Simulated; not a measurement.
# Zn2I4, Hartree-Fock: a self-consistent calculation at fixed positions

Program: an electronic-structure code (development build), plane waves with its own PAW datasets. The cell is strained, with displaced atoms. It was generated, and needn't be a real material.

## Input

Lengths are in Å, energies in eV and positions fractional. Keys for the starting density, mixing and convergence are left out.

```yaml
crystal:
  lattice:
    - [6.389457, 3.702854, 0.001793]
    - [-2.119628, 3.685203, -0.000167]
    - [0.001508, 0.000573, 6.518326]
  atoms:
    - { symbol: Zn, position: [0.98813, 0.039148, 0.98597] }
    - { symbol: Zn, position: [0.497219, 0.511824, 0.99849] }
    - { symbol: I, position: [0.166564, 0.514815, 0.253126] }
    - { symbol: I, position: [0.671111, 0.958343, 0.23382] }
    - { symbol: I, position: [0.328821, 0.977369, 0.726895] }
    - { symbol: I, position: [0.855067, 0.500064, 0.772234] }
kpoints:
  mp_grid: { grid: [1, 3, 2], shift: [0, 0, 0] }
magnetization:
  spin_polarized: false
scf:
  occupations: { method: fermi_dirac }
hamiltonian:
  pseudopotentials: { kind: paw }
  xc: hf
basis:
  ecutwfc: 420
```

## Result

The hybrid ran on the mesh above. Its free energy and density were then corrected to a 3×4×3 mesh, by adding the change that a PBE run showed between the two meshes.

- Free energy: -36366.8358 eV per cell, -6061.1393 eV per atom (its zero depends on the PAW datasets)
- Valence electrons: 92
- k-points at the start of the run: 4
- Spin: not polarised

Electrons near each atom are the smooth valence density's integral over a sphere (radii in Å: Zn 1.40, I 1.40). The spheres may overlap, only waves up to 11 Å⁻¹ are summed, and the values aren't ionic charges.

| Atom | Electrons |
|---|---|
| Zn 1 | 10.78 |
| Zn 2 | 10.64 |
| I 3 | 15.11 |
| I 4 | 15.14 |
| I 5 | 15.11 |
| I 6 | 15.17 |

Long-wave Fourier components of the smooth valence density, as the integral over the cell of the density times exp(-iG·r), in electrons:

| h k l | d, Å | Re | Im |
|---|---|---|---|
| 1 0 0 | 7.385 | 2.48 | -0.62 |
| 0 0 1 | 6.518 | 22.6 | 0.80 |
| 1 0 1 | 4.888 | 2.57 | 7.52 |
| 1 0 -1 | 4.886 | 0.00 | 3.02 |
| 0 1 0 | 4.251 | -0.77 | 4.70 |
| 2 0 0 | 3.692 | -3.58 | 2.90 |
| 1 1 0 | 3.690 | -6.27 | -3.21 |
| 1 -1 0 | 3.679 | -6.07 | 6.06 |
| 0 1 -1 | 3.561 | -4.78 | -2.42 |
| 0 1 1 | 3.561 | 0.47 | -0.44 |
| 0 0 2 | 3.259 | -24.8 | -0.18 |
| 2 0 1 | 3.213 | -20.4 | 4.63 |
| 2 0 -1 | 3.212 | 54.5 | -2.55 |
| 1 1 1 | 3.211 | 51.9 | 1.35 |

This state isn't known to be the ground state.
